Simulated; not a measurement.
# RuNa, PBEsol: a self-consistent calculation at fixed positions

Program: an electronic-structure code (development build), plane waves with its own PAW datasets. The cell is a known structure type with other elements put in, at an estimated volume. It was generated, and needn't be a real material.

## Input

Lengths are in Å, energies in eV and positions fractional. Keys for the starting density, mixing and convergence are left out.

```yaml
crystal:
  lattice:
    - [3.3871, 0.0, 0.0]
    - [0.0, 3.3871, 0.0]
    - [0.0, 0.0, 3.3871]
  atoms:
    - { symbol: Ru, position: [0.0, 0.0, 0.0] }
    - { symbol: Na, position: [0.5, 0.5, 0.5] }
kpoints:
  mp_grid: { grid: [5, 5, 5], shift: [0.5, 0.5, 0.5] }
magnetization:
  spin_polarized: false
scf:
  occupations: { method: gaussian, width: 0.1295 }
  lower_state_search: "off"
hamiltonian:
  pseudopotentials: { kind: paw }
  xc: pbesol
basis:
  ecutwfc: 420
```

## Result

- Free energy: -7288.7890 eV per cell, -3644.3945 eV per atom (its zero depends on the PAW datasets)
- Energy extrapolated to zero smearing: -7288.7623 eV per cell
- Valence electrons: 25
- k-points at the start of the run: 10
- Spin: not polarised

Electrons near each atom are the smooth valence density's integral over a sphere (radii in Å: Ru 1.40, Na 1.40). The spheres may overlap, only waves up to 11 Å⁻¹ are summed, and the values aren't ionic charges.

| Atom | Electrons |
|---|---|
| Ru 1 | 14.66 |
| Na 2 | 8.55 |

Long-wave Fourier components of the smooth valence density, as its integral over the cell times exp(-iG·r), in electrons:

| h k l | d, Å | Re | Im |
|---|---|---|---|
| 0 0 1 | 3.387 | 3.64 | 0.00 |
| 0 1 0 | 3.387 | 3.64 | 0.00 |
| 1 0 0 | 3.387 | 3.64 | 0.00 |
| 0 1 1 | 2.395 | 13.5 | 0.00 |
| 0 1 -1 | 2.395 | 13.5 | 0.00 |
| 1 0 1 | 2.395 | 13.5 | 0.00 |
| 1 0 -1 | 2.395 | 13.5 | 0.00 |
| 1 1 0 | 2.395 | 13.5 | 0.00 |
| 1 -1 0 | 2.395 | 13.5 | 0.00 |
| 1 1 1 | 1.956 | 0.37 | 0.00 |
| 1 1 -1 | 1.956 | 0.37 | 0.00 |
| 1 -1 1 | 1.956 | 0.37 | 0.00 |
| 1 -1 -1 | 1.956 | 0.37 | 0.00 |
| 0 0 2 | 1.694 | 8.89 | 0.00 |

This state isn't known to be the ground state.
